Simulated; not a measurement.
# Ge2Nd2Co2, r2SCAN: a self-consistent calculation at fixed positions

Program: an electronic-structure code (development build), plane waves with its own PAW datasets. The cell is disordered. It was generated, and needn't be a real material.

## Input

Lengths are in Å, energies in eV and positions fractional. Keys for the starting density, mixing and convergence are left out.

```yaml
crystal:
  lattice:
    - [4.584013, 0.10486, 1.278316]
    - [-1.005989, 5.823498, -0.034873]
    - [-2.620648, -0.324483, 4.019423]
  atoms:
    - { symbol: Ge, position: [0.97674, 0.975409, 0.299603] }
    - { symbol: Ge, position: [0.786638, 0.590873, 0.961327] }
    - { symbol: Nd, position: [0.324286, 0.405736, 0.252987] }
    - { symbol: Nd, position: [0.408754, 0.950548, 0.861549] }
    - { symbol: Co, position: [0.888081, 0.203451, 0.671611] }
    - { symbol: Co, position: [0.940604, 0.604492, 0.521878] }
kpoints:
  mp_grid: { grid: [4, 3, 4], shift: [0.0, 0.5, 0.0] }
magnetization:
  spin_polarized: false
scf:
  occupations: { method: fermi_dirac }
  lower_state_search: standard
hamiltonian:
  pseudopotentials: { kind: paw }
  xc: r2scan
basis:
  ecutwfc: 500
```

## Result

- Free energy: -33553.9152 eV per cell, -5592.3192 eV per atom (its zero depends on the PAW datasets)
- Energy extrapolated to zero smearing: -33553.5299 eV per cell
- Valence electrons: 90
- k-points at the start of the run: 26
- Spin: not polarised

Electrons near each atom are the smooth valence density's integral over a sphere (radii in Å: Ge 1.40, Nd 1.40, Co 1.39). The spheres may overlap, only waves up to 11 Å⁻¹ are summed, and the values aren't ionic charges.

| Atom | Electrons |
|---|---|
| Ge 1 | 13.16 |
| Ge 2 | 13.08 |
| Nd 3 | 11.54 |
| Nd 4 | 11.56 |
| Co 5 | 16.49 |
| Co 6 | 16.71 |

Long-wave Fourier components of the smooth valence density, as its integral over the cell times exp(-iG·r), in electrons:

| h k l | d, Å | Re | Im |
|---|---|---|---|
| 0 1 0 | 5.847 | -4.67 | 0.45 |
| 0 0 1 | 4.584 | -7.89 | 4.50 |
| 1 0 0 | 4.491 | 26.9 | 14.2 |
| 1 0 -1 | 3.839 | -9.70 | -2.08 |
| 1 -1 0 | 3.839 | 1.01 | -7.58 |
| 0 1 -1 | 3.649 | -2.20 | 2.40 |
| 0 1 1 | 3.567 | 6.12 | 6.78 |
| 1 -1 -1 | 3.374 | 6.64 | 21.5 |
| 1 1 0 | 3.337 | -4.82 | -6.10 |
| 1 1 -1 | 3.067 | -25.9 | -6.01 |
| 0 2 0 | 2.923 | 13.5 | -15.2 |
| 1 0 1 | 2.811 | -30.8 | -1.36 |
| 1 -1 1 | 2.644 | 2.53 | -25.6 |
| 1 -2 0 | 2.629 | -22.1 | 14.9 |

This state isn't known to be the ground state.
